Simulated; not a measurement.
# Mg2Fe4O8, PBE: a self-consistent calculation at fixed positions

Program: an electronic-structure code (development build), plane waves with its own PAW datasets. The cell is strained, with displaced atoms. It was generated, and needn't be a real material.

## Input

Lengths are in Å, energies in eV and positions fractional. Keys for the starting density, mixing and convergence are left out.

```yaml
crystal:
  lattice:
    - [0.028807, 4.144975, 4.12243]
    - [4.212437, -0.061981, 4.213218]
    - [4.215972, 4.239298, -0.065516]
  atoms:
    - { symbol: Mg, position: [0.024085, 0.997826, 0.980607] }
    - { symbol: Mg, position: [0.252956, 0.254883, 0.226636] }
    - { symbol: Fe, position: [0.635074, 0.627558, 0.634099] }
    - { symbol: Fe, position: [0.13667, 0.635101, 0.617377] }
    - { symbol: Fe, position: [0.605201, 0.644219, 0.127005] }
    - { symbol: Fe, position: [0.62636, 0.094538, 0.636724] }
    - { symbol: O, position: [0.393491, 0.377277, 0.371267] }
    - { symbol: O, position: [0.390864, 0.850011, 0.874799] }
    - { symbol: O, position: [0.378792, 0.366738, 0.861142] }
    - { symbol: O, position: [0.871743, 0.363234, 0.868964] }
    - { symbol: O, position: [0.882909, 0.382104, 0.380516] }
    - { symbol: O, position: [0.865519, 0.879198, 0.884126] }
    - { symbol: O, position: [0.367931, 0.869184, 0.385792] }
    - { symbol: O, position: [0.873697, 0.876544, 0.385799] }
kpoints:
  mp_grid: { grid: [4, 4, 4], shift: [0.0, 0.0, 0.0] }
magnetization:
  spin_polarized: false
scf:
  occupations: { method: fermi_dirac }
  lower_state_search: "off"
hamiltonian:
  pseudopotentials: { kind: paw }
  xc: pbe
basis:
  ecutwfc: 420
```

## Result

- Free energy: -26306.6947 eV per cell, -1879.0496 eV per atom (its zero depends on the PAW datasets)
- Energy extrapolated to zero smearing: -26306.3551 eV per cell
- Valence electrons: 132
- k-points at the start of the run: 36
- Spin: not polarised

Electrons near each atom are the smooth valence density's integral over a sphere (radii in Å: Mg 1.40, Fe 1.40, O 0.95). The spheres may overlap, only waves up to 11 Å⁻¹ are summed, and the values aren't ionic charges.

| Atom | Electrons |
|---|---|
| Mg 1 | 10.84 |
| Mg 2 | 10.61 |
| Fe 3 | 15.88 |
| Fe 4 | 15.76 |
| Fe 5 | 15.77 |
| Fe 6 | 15.82 |
| O 7 | 5.61 |
| O 8 | 5.74 |
| O 9 | 5.66 |
| O 10 | 5.63 |
| O 11 | 5.62 |
| O 12 | 5.65 |
| O 13 | 5.65 |
| O 14 | 5.63 |

Long-wave Fourier components of the smooth valence density, as its integral over the cell times exp(-iG·r), in electrons:

| h k l | d, Å | Re | Im |
|---|---|---|---|
| 0 0 1 | 4.921 | -9.94 | 13.6 |
| 0 1 0 | 4.915 | -8.01 | 15.2 |
| 1 1 1 | 4.820 | -10.2 | -12.3 |
| 1 0 0 | 4.776 | -13.1 | 9.37 |
| 1 0 1 | 4.221 | -4.38 | -1.14 |
| 0 1 1 | 4.200 | -0.26 | 0.02 |
| 1 1 0 | 4.198 | -0.58 | -1.01 |
| 0 1 -1 | 3.034 | 14.5 | -4.74 |
| 1 1 2 | 2.989 | 14.2 | 5.36 |
| 1 2 1 | 2.978 | 14.5 | -4.15 |
| 1 -1 0 | 2.966 | 14.0 | 4.56 |
| 1 0 -1 | 2.960 | 13.8 | -1.58 |
| 2 1 1 | 2.923 | 14.3 | 8.73 |
| 1 0 2 | 2.573 | 21.4 | 19.8 |

This state isn't known to be the ground state.
